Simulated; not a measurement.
# Se2CrCu, ωPBEh: a self-consistent calculation at fixed positions

Program: an electronic-structure code (development build), plane waves with its own PAW datasets. The cell matches entry 1537382 of the Crystallography Open Database, at 1.034 times its volume per atom.

## Input

Lengths are in Å, energies in eV and positions fractional. Keys for the starting density, mixing and convergence are left out.

```yaml
crystal:
  lattice:
    - [1.85505195, 1.07101569, 6.53911628]
    - [-1.85505195, 1.07101569, 6.53911628]
    - [0.0, -2.14203137, 6.53911628]
  atoms:
    - { symbol: Se, position: [0.0, 0.0, 0.0] }
    - { symbol: Se, position: [0.13, 0.13, 0.13] }
    - { symbol: Cr, position: [0.74, 0.74, 0.74], spin: 3.0 }
    - { symbol: Cu, position: [0.26, 0.26, 0.26], spin: 1.0 }
kpoints:
  mp_grid: { grid: [3, 3, 3], shift: [0, 0, 0] }
magnetization:
  spin_polarized: true
scf:
  occupations: { method: fermi_dirac, width: 0.059 }
hamiltonian:
  pseudopotentials: { kind: paw }
  xc: wpbeh
basis:
  ecutwfc: 420
```

## Result

The hybrid ran on the mesh above. Its free energy and density were then corrected to a 6×6×6 mesh, by adding the change that a PBE run showed between the two meshes.

- Free energy: -20942.7893 eV per cell, -5235.6973 eV per atom (its zero depends on the PAW datasets)
- Valence electrons: 65
- k-points at the start of the run: 6
- Spin: collinear
- Total spin moment of the cell: about 3.0 μB

Electrons near each atom are the smooth valence density's integral over a sphere (radii in Å: Se 1.40, Cr 1.40, Cu 1.40). The spheres may overlap, only waves up to 11 Å⁻¹ are summed, and the values aren't ionic charges. The spin moments are the program's own, from other spheres that don't overlap.

| Atom | Electrons | Spin moment, μB |
|---|---|---|
| Se 1 | 15.29 | -0.20 |
| Se 2 | 15.27 | -0.21 |
| Cr 3 | 13.46 | 3.15 |
| Cu 4 | 18.34 | -0.06 |

Long-wave Fourier components of the smooth valence density, as its integral over the cell times exp(-iG·r), in electrons:

| h k l | d, Å | Re | Im |
|---|---|---|---|
| 1 1 1 | 6.539 | 9.00 | -4.16 |
| 2 2 2 | 3.270 | -9.65 | 13.2 |
| 0 0 1 | 3.171 | 17.5 | -13.4 |
| 0 1 0 | 3.171 | 17.5 | -13.4 |
| 1 0 0 | 3.171 | 17.5 | -13.4 |
| 1 1 0 | 3.053 | -13.7 | -10.3 |
| 0 1 1 | 3.053 | -13.7 | -10.3 |
| 1 0 1 | 3.053 | -13.7 | -10.3 |
| 1 2 1 | 2.688 | 22.0 | -0.05 |
| 2 1 1 | 2.688 | 22.0 | -0.05 |
| 1 1 2 | 2.688 | 22.0 | -0.05 |
| 2 2 1 | 2.486 | -2.74 | 2.80 |
| 1 2 2 | 2.486 | -2.74 | 2.80 |
| 2 1 2 | 2.486 | -2.74 | 2.80 |

This state isn't known to be the ground state.
